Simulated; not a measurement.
# ReTi, PBE: a self-consistent calculation at fixed positions

Program: an electronic-structure code (development build), plane waves with its own PAW datasets. The cell matches entry 1523516 of the Crystallography Open Database, at 1.004 times its volume per atom.

## Input

Lengths are in Å, energies in eV and positions fractional. Keys for the starting density, mixing and convergence are left out.

```yaml
crystal:
  lattice:
    - [3.121611, 0.0, 0.0]
    - [0.0, 3.121611, 0.0]
    - [0.0, 0.0, 3.121611]
  atoms:
    - { symbol: Re, position: [0.0, 0.0, 0.0] }
    - { symbol: Ti, position: [0.5, 0.5, 0.5] }
kpoints:
  mp_grid: { grid: [6, 6, 6], shift: [0.0, 0.0, 0.0] }
magnetization:
  spin_polarized: false
scf:
  occupations: { method: fermi_dirac }
  lower_state_search: "off"
hamiltonian:
  pseudopotentials: { kind: paw }
  xc: pbe
basis:
  ecutwfc: 420
```

## Result

- Free energy: -13368.5636 eV per cell, -6684.2818 eV per atom (its zero depends on the PAW datasets)
- Energy extrapolated to zero smearing: -13368.5395 eV per cell
- Valence electrons: 27
- k-points at the start of the run: 20
- Spin: not polarised

Electrons near each atom are the smooth valence density's integral over a sphere (radii in Å: Re 1.40, Ti 1.40). The spheres may overlap, only waves up to 11 Å⁻¹ are summed, and the values aren't ionic charges.

| Atom | Electrons |
|---|---|
| Re 1 | 13.76 |
| Ti 2 | 11.34 |

Long-wave Fourier components of the smooth valence density, as its integral over the cell times exp(-iG·r), in electrons:

| h k l | d, Å | Re | Im |
|---|---|---|---|
| 0 0 1 | 3.122 | 1.03 | 0.00 |
| 0 1 0 | 3.122 | 1.03 | 0.00 |
| 1 0 0 | 3.122 | 1.03 | 0.00 |
| 0 1 1 | 2.207 | 10.8 | 0.00 |
| 0 1 -1 | 2.207 | 10.8 | 0.00 |
| 1 0 1 | 2.207 | 10.8 | 0.00 |
| 1 0 -1 | 2.207 | 10.8 | 0.00 |
| 1 1 0 | 2.207 | 10.8 | 0.00 |
| 1 -1 0 | 2.207 | 10.8 | 0.00 |
| 1 1 1 | 1.802 | -0.51 | 0.00 |
| 1 1 -1 | 1.802 | -0.51 | 0.00 |
| 1 -1 1 | 1.802 | -0.51 | 0.00 |
| 1 -1 -1 | 1.802 | -0.51 | 0.00 |
| 0 0 2 | 1.561 | 5.75 | 0.00 |

This state isn't known to be the ground state.
